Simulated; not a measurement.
# Ni4Si4Tm2, PBE: a self-consistent calculation at fixed positions

Program: an electronic-structure code (development build), plane waves with its own PAW datasets. The cell matches entry 1537820 of the Crystallography Open Database, at 0.995 times its volume per atom.

## Input

Lengths are in Å, energies in eV and positions fractional. Keys for the starting density, mixing and convergence are left out.

```yaml
crystal:
  lattice:
    - [-3.90731459, 3.90731459, 9.49974595]
    - [1.9536573, -1.9536573, 4.74987297]
    - [1.9536573, 1.9536573, -4.74987297]
  atoms:
    - { symbol: Ni, position: [0.375, 0.25, 0.5] }
    - { symbol: Ni, position: [0.875, 0.25, 0.5] }
    - { symbol: Ni, position: [0.125, 0.75, 0.5] }
    - { symbol: Ni, position: [0.625, 0.75, 0.5] }
    - { symbol: Si, position: [0.1875, 0.375, 0.0] }
    - { symbol: Si, position: [0.6875, 0.375, 0.0] }
    - { symbol: Si, position: [0.3125, 0.625, 0.0] }
    - { symbol: Si, position: [0.8125, 0.625, 0.0] }
    - { symbol: Tm, position: [0.0, 0.0, 0.0] }
    - { symbol: Tm, position: [0.5, 0.0, 0.0] }
kpoints:
  mp_grid: { grid: [3, 5, 6], shift: [0.5, 0.5, 0.5] }
magnetization:
  spin_polarized: true
scf:
  occupations: { method: fermi_dirac }
hamiltonian:
  pseudopotentials: { kind: paw }
  xc: pbe
basis:
  ecutwfc: 420
```

## Result

- Free energy: -51733.1110 eV per cell, -5173.3111 eV per atom (its zero depends on the PAW datasets)
- Energy extrapolated to zero smearing: -51732.8216 eV per cell
- Valence electrons: 134
- k-points at the start of the run: 45
- Spin: collinear
- Total spin moment of the cell: about 3.0 μB

Electrons near each atom are the smooth valence density's integral over a sphere (radii in Å: Ni 1.38, Si 1.40, Tm 1.40). The spheres may overlap, only waves up to 11 Å⁻¹ are summed, and the values aren't ionic charges. The spin moments are the program's own, from other spheres that don't overlap.

| Atom | Electrons | Spin moment, μB |
|---|---|---|
| Ni 1 | 18.09 | 0.01 |
| Ni 2 | 18.09 | 0.01 |
| Ni 3 | 18.09 | 0.01 |
| Ni 4 | 18.09 | 0.01 |
| Si 5 | 3.83 | 0.00 |
| Si 6 | 3.83 | 0.00 |
| Si 7 | 3.83 | 0.00 |
| Si 8 | 3.83 | 0.00 |
| Tm 9 | 20.93 | 1.47 |
| Tm 10 | 20.93 | 1.47 |

Long-wave Fourier components of the smooth valence density, as its integral over the cell times exp(-iG·r), in electrons:

| h k l | d, Å | Re | Im |
|---|---|---|---|
| 2 1 -1 | 4.750 | -25.3 | 0.00 |
| 2 0 -1 | 3.614 | 29.9 | 0.00 |
| 0 1 0 | 3.614 | 29.9 | 0.00 |
| 2 0 0 | 3.614 | 29.9 | 0.00 |
| 0 1 -1 | 3.614 | 29.9 | 0.00 |
| 0 0 1 | 2.763 | -19.1 | 0.00 |
| 2 -1 0 | 2.763 | -19.1 | 0.00 |
| 4 1 -2 | 2.460 | 29.0 | 0.00 |
| 2 2 -1 | 2.460 | 29.0 | 0.00 |
| 4 1 -1 | 2.460 | 29.0 | 0.00 |
| 2 2 -2 | 2.460 | 29.0 | 0.00 |
| 4 0 -1 | 2.388 | 74.7 | 0.00 |
| 2 1 0 | 2.388 | 74.7 | 0.00 |
| 2 1 -2 | 2.388 | 74.7 | 0.00 |

This state isn't known to be the ground state. An open f shell has many self-consistent states, and a run often ends in a higher one.
